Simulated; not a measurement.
# Si2Ni2Pr, PBE with spin-orbit coupling: a self-consistent calculation at fixed positions

Program: an electronic-structure code (development build), plane waves with its own PAW datasets. The cell matches entry 1526935 of the Crystallography Open Database, at 1.018 times its volume per atom.

## Input

Lengths are in Å, energies in eV and positions fractional. Keys for the starting density, mixing and convergence are left out.

```yaml
crystal:
  lattice:
    - [-2.03582879, 2.03582879, 4.84232468]
    - [2.03582879, -2.03582879, 4.84232468]
    - [2.03582879, 2.03582879, -4.84232468]
  atoms:
    - { symbol: Si, position: [0.3708, 0.3708, 0.0] }
    - { symbol: Si, position: [0.6292, 0.6292, 0.0] }
    - { symbol: Ni, position: [0.25, 0.75, 0.5], spin: 2, spin_axis: [0.36137, 0.36137, -0.85955] }
    - { symbol: Ni, position: [0.75, 0.25, 0.5], spin: -2, spin_axis: [0.36137, 0.36137, -0.85955] }
    - { symbol: Pr, position: [0.0, 0.0, 0.0], spin: 2, spin_axis: [0.36137, 0.36137, -0.85955] }
kpoints:
  mp_grid: { grid: [5, 5, 6], shift: [0.0, 0.0, 0.0] }
magnetization:
  noncollinear: true
  spin_orbit: true
scf:
  occupations: { method: fermi_dirac, width: 0.012 }
hamiltonian:
  pseudopotentials: { kind: paw_fr }
  xc: pbe
basis:
  ecutwfc: 420
```

## Result

- Free energy: -19896.7289 eV per cell, -3979.3458 eV per atom (its zero depends on the PAW datasets)
- Energy extrapolated to zero smearing: -19896.7277 eV per cell
- Valence electrons: 57
- k-points at the start of the run: 90
- Spin: spinor wavefunctions
- Total spin moment of the cell: about (0.0, 0.0, -1.8) μB

Electrons near each atom are the smooth valence density's integral over a sphere (radii in Å: Si 1.40, Ni 1.38, Pr 1.40). The spheres may overlap, only waves up to 11 Å⁻¹ are summed, and the values aren't ionic charges. The spin moments are the program's own, under a smooth weight round each atom that overlaps its neighbours', so an atom can show some of a neighbour's spin and they needn't add up to the total.

| Atom | Electrons | Spin moment (x, y, z), μB |
|---|---|---|
| Si 1 | 3.59 | 0.00, 0.00, 0.01 |
| Si 2 | 3.59 | 0.00, 0.00, 0.01 |
| Ni 3 | 17.87 | 0.00, 0.00, 0.05 |
| Ni 4 | 17.87 | 0.00, 0.00, 0.05 |
| Pr 5 | 10.46 | -0.01, -0.01, -1.64 |

Long-wave Fourier components of the smooth valence density, as its integral over the cell times exp(-iG·r), in electrons:

| h k l | d, Å | Re | Im |
|---|---|---|---|
| 1 1 -1 | 4.842 | -23.2 | 0.00 |
| 0 1 0 | 3.753 | 4.88 | 0.00 |
| 0 1 -1 | 3.753 | 4.88 | 0.00 |
| 1 0 0 | 3.753 | 4.88 | 0.00 |
| 1 0 -1 | 3.753 | 4.88 | 0.00 |
| 0 0 1 | 2.879 | -19.6 | 0.00 |
| 1 -1 0 | 2.879 | -19.6 | 0.00 |
| 1 2 -2 | 2.530 | 5.08 | 0.00 |
| 1 2 -1 | 2.530 | 5.08 | 0.00 |
| 2 1 -2 | 2.530 | 5.08 | 0.00 |
| 2 1 -1 | 2.530 | 5.08 | 0.00 |
| 0 2 -1 | 2.475 | 28.4 | 0.00 |
| 1 1 0 | 2.475 | 28.4 | 0.00 |
| 1 1 -2 | 2.475 | 28.4 | 0.00 |

This state isn't known to be the ground state. An open f shell has many self-consistent states, and a run often ends in a higher one.
